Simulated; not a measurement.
# Cr2F8Sr2, r2SCAN: a self-consistent calculation at fixed positions

Program: an electronic-structure code (development build), plane waves with its own PAW datasets. The cell matches entry 1534091 of the Crystallography Open Database, at 1.030 times its volume per atom.

## Input

Lengths are in Å, energies in eV and positions fractional. Keys for the starting density, mixing and convergence are left out.

```yaml
crystal:
  lattice:
    - [0.0, 5.729692, 0.0]
    - [5.729692, 0.0, 0.0]
    - [2.864846, 2.864846, -5.514563]
  atoms:
    - { symbol: Cr, position: [0.5, 0.0, 0.0] }
    - { symbol: Cr, position: [0.0, 0.5, 0.0] }
    - { symbol: F, position: [0.8043, 0.3043, 0.752] }
    - { symbol: F, position: [0.3043, 0.4437, 0.752] }
    - { symbol: F, position: [0.4437, 0.9437, 0.752] }
    - { symbol: F, position: [0.9437, 0.8043, 0.752] }
    - { symbol: F, position: [0.6957, 0.5563, 0.248] }
    - { symbol: F, position: [0.1957, 0.6957, 0.248] }
    - { symbol: F, position: [0.0563, 0.1957, 0.248] }
    - { symbol: F, position: [0.5563, 0.0563, 0.248] }
    - { symbol: Sr, position: [0.25, 0.25, 0.5] }
    - { symbol: Sr, position: [0.75, 0.75, 0.5] }
kpoints:
  mp_grid: { grid: [4, 4, 3], shift: [0.5, 0.5, 0.5] }
magnetization:
  spin_polarized: false
scf:
  occupations: { method: fermi_dirac }
  lower_state_search: "off"
hamiltonian:
  pseudopotentials: { kind: paw }
  xc: r2scan
basis:
  ecutwfc: 500
```

## Result

- Free energy: -20364.5795 eV per cell, -1697.0483 eV per atom (its zero depends on the PAW datasets)
- Energy extrapolated to zero smearing: -20364.2695 eV per cell
- Valence electrons: 104
- k-points at the start of the run: 16
- Spin: not polarised

Electrons near each atom are the smooth valence density's integral over a sphere (radii in Å: Cr 1.40, F 0.96, Sr 1.40). The spheres may overlap, only waves up to 11 Å⁻¹ are summed, and the values aren't ionic charges.

| Atom | Electrons |
|---|---|
| Cr 1 | 13.29 |
| Cr 2 | 13.29 |
| F 3 | 6.75 |
| F 4 | 6.75 |
| F 5 | 6.75 |
| F 6 | 6.75 |
| F 7 | 6.75 |
| F 8 | 6.75 |
| F 9 | 6.75 |
| F 10 | 6.75 |
| Sr 11 | 8.01 |
| Sr 12 | 8.01 |

Long-wave Fourier components of the smooth valence density, as its integral over the cell times exp(-iG·r), in electrons:

| h k l | d, Å | Re | Im |
|---|---|---|---|
| 0 0 1 | 5.515 | 9.68 | 0.00 |
| 1 1 1 | 4.051 | -18.3 | 0.00 |
| 1 -1 0 | 4.051 | -18.3 | 0.00 |
| 1 1 0 | 3.265 | -30.0 | 0.00 |
| 1 1 2 | 3.265 | -30.0 | 0.00 |
| 1 -1 1 | 3.265 | -30.0 | 0.00 |
| 1 -1 -1 | 3.265 | -30.0 | 0.00 |
| 0 2 1 | 2.865 | -0.63 | 0.00 |
| 2 0 1 | 2.865 | -0.63 | 0.00 |
| 0 0 2 | 2.757 | -16.2 | 0.00 |
| 0 2 0 | 2.542 | 8.92 | 0.00 |
| 0 2 2 | 2.542 | 8.92 | 0.00 |
| 2 0 0 | 2.542 | 8.92 | 0.00 |
| 2 0 2 | 2.542 | 8.92 | 0.00 |

This state isn't known to be the ground state.
